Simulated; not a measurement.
# Li2MnO2, a composed functional: a self-consistent calculation at fixed positions

Program: an electronic-structure code (development build), plane waves with its own PAW datasets. The cell matches entry 1513959 of the Crystallography Open Database, at 1.032 times its volume per atom.

## Input

Lengths are in Å, energies in eV and positions fractional. Keys for the starting density, mixing and convergence are left out.

```yaml
crystal:
  lattice:
    - [3.22852422, 0.0, 0.0]
    - [-1.61426211, 2.79598282, 0.0]
    - [0.0, 0.0, 5.35864286]
  atoms:
    - { symbol: Li, position: [0.6667, 0.3333, 0.391] }
    - { symbol: Li, position: [0.3333, 0.6667, 0.609] }
    - { symbol: Mn, position: [0.0, 0.0, 0.0], spin: 4.5 }
    - { symbol: O, position: [0.3333, 0.6667, 0.249] }
    - { symbol: O, position: [0.6667, 0.3333, 0.751] }
kpoints:
  mp_grid: { grid: [4, 4, 2], shift: [0, 0, 0] }
magnetization:
  spin_polarized: true
scf:
  occupations: { method: fermi_dirac }
hamiltonian:
  pseudopotentials: { kind: paw }
  xc:
    exchange: pbe
    correlation: pbe
    exx: { coeff: 0.194, omega: 0.224 }
basis:
  ecutwfc: 420
```

## Result

The hybrid ran on the mesh above. Its free energy and density were then corrected to a 6×6×4 mesh, by adding the change that a PBE run showed between the two meshes.

- Free energy: -5446.0483 eV per cell, -1089.2097 eV per atom (its zero depends on the PAW datasets)
- Valence electrons: 33
- k-points at the start of the run: 14
- Spin: collinear
- Total spin moment of the cell: about 5.0 μB

Electrons near each atom are the smooth valence density's integral over a sphere (radii in Å: Li 1.40, Mn 1.40, O 0.95). The spheres may overlap, only waves up to 11 Å⁻¹ are summed, and the values aren't ionic charges. The spin moments are the program's own, from other spheres that don't overlap.

| Atom | Electrons | Spin moment, μB |
|---|---|---|
| Li 1 | 3.77 | 0.00 |
| Li 2 | 3.77 | 0.00 |
| Mn 3 | 13.97 | 4.33 |
| O 4 | 5.70 | 0.11 |
| O 5 | 5.70 | 0.11 |

Long-wave Fourier components of the smooth valence density, as its integral over the cell times exp(-iG·r), in electrons:

| h k l | d, Å | Re | Im |
|---|---|---|---|
| 0 0 1 | 5.359 | 9.28 | 0.00 |
| 1 -1 0 | 2.796 | 3.72 | 0.00 |
| 0 1 0 | 2.796 | 3.72 | 0.00 |
| 1 0 0 | 2.796 | 3.72 | 0.00 |
| 0 0 2 | 2.679 | 1.89 | 0.00 |
| 1 -1 1 | 2.479 | 15.4 | 0.00 |
| 1 -1 -1 | 2.479 | 5.55 | 0.00 |
| 0 1 1 | 2.479 | 15.4 | 0.00 |
| 0 1 -1 | 2.479 | 5.55 | 0.00 |
| 1 0 1 | 2.479 | 5.55 | 0.00 |
| 1 0 -1 | 2.479 | 15.4 | 0.00 |
| 1 -1 2 | 1.935 | 12.5 | 0.00 |
| 1 -1 -2 | 1.935 | 7.38 | 0.00 |
| 0 1 2 | 1.935 | 12.5 | 0.00 |

This state isn't known to be the ground state.
